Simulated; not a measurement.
# I6Mo3, a composed functional: a self-consistent calculation at fixed positions

Program: an electronic-structure code (development build), plane waves with its own PAW datasets. The cell is a crystal's, with a point defect. It was generated, and needn't be a real material.

## Input

Lengths are in Å, energies in eV and positions fractional. Keys for the starting density, mixing and convergence are left out.

```yaml
crystal:
  lattice:
    - [7.308725, 0.090678, 0.018843]
    - [-3.575833, 6.234685, -0.024409]
    - [-3.610565, 2.031819, 6.842479]
  atoms:
    - { symbol: I, position: [0.597801, 0.761489, 0.76342] }
    - { symbol: I, position: [0.285735, 0.093409, 0.749311] }
    - { symbol: I, position: [0.96146, 0.43841, 0.75962] }
    - { symbol: I, position: [0.468018, 0.260854, 0.249735] }
    - { symbol: I, position: [0.761061, 0.981451, 0.226811] }
    - { symbol: I, position: [0.007264, 0.540022, 0.240751] }
    - { symbol: Mo, position: [0.364409, 0.708752, 0.037691] }
    - { symbol: Mo, position: [0.645904, 0.351433, 0.9744] }
    - { symbol: Mo, position: [0.867562, 0.128455, 0.592588] }
kpoints:
  mp_grid: { grid: [3, 3, 3], shift: [0.5, 0.0, 0.5] }
magnetization:
  spin_polarized: false
scf:
  occupations: { method: fermi_dirac }
  lower_state_search: "off"
hamiltonian:
  pseudopotentials: { kind: paw }
  xc: { exchange: b88, correlation: pbe }
basis:
  ecutwfc: 420
```

## Result

- Free energy: -60118.2778 eV per cell, -6679.8086 eV per atom (its zero depends on the PAW datasets)
- Energy extrapolated to zero smearing: -60117.9889 eV per cell
- Valence electrons: 144
- k-points at the start of the run: 14
- Spin: not polarised

Electrons near each atom are the smooth valence density's integral over a sphere (radii in Å: I 1.40, Mo 1.40). The spheres may overlap, only waves up to 11 Å⁻¹ are summed, and the values aren't ionic charges.

| Atom | Electrons |
|---|---|
| I 1 | 15.14 |
| I 2 | 15.13 |
| I 3 | 15.08 |
| I 4 | 15.08 |
| I 5 | 15.10 |
| I 6 | 15.10 |
| Mo 7 | 12.24 |
| Mo 8 | 12.51 |
| Mo 9 | 12.39 |

Long-wave Fourier components of the smooth valence density, as its integral over the cell times exp(-iG·r), in electrons:

| h k l | d, Å | Re | Im |
|---|---|---|---|
| 0 0 1 | 6.857 | 19.1 | 5.88 |
| 1 0 0 | 6.102 | -6.71 | 18.0 |
| 0 1 0 | 6.013 | -2.84 | -14.9 |
| 1 -1 -1 | 5.967 | -3.43 | -14.9 |
| 1 0 -1 | 5.420 | -24.4 | -6.19 |
| 1 -1 0 | 5.356 | -19.3 | 8.05 |
| 0 1 1 | 5.347 | -16.8 | 14.1 |
| 1 0 1 | 4.009 | -12.7 | -0.58 |
| 0 1 -1 | 3.988 | -12.0 | 4.58 |
| 1 -1 -2 | 3.957 | -16.1 | 1.66 |
| 1 1 0 | 3.672 | -12.2 | -1.02 |
| 2 -1 -1 | 3.654 | 4.38 | 7.90 |
| 1 -2 -1 | 3.594 | -9.65 | 1.85 |
| 1 0 -2 | 3.455 | -10.6 | 3.41 |

This state isn't known to be the ground state.
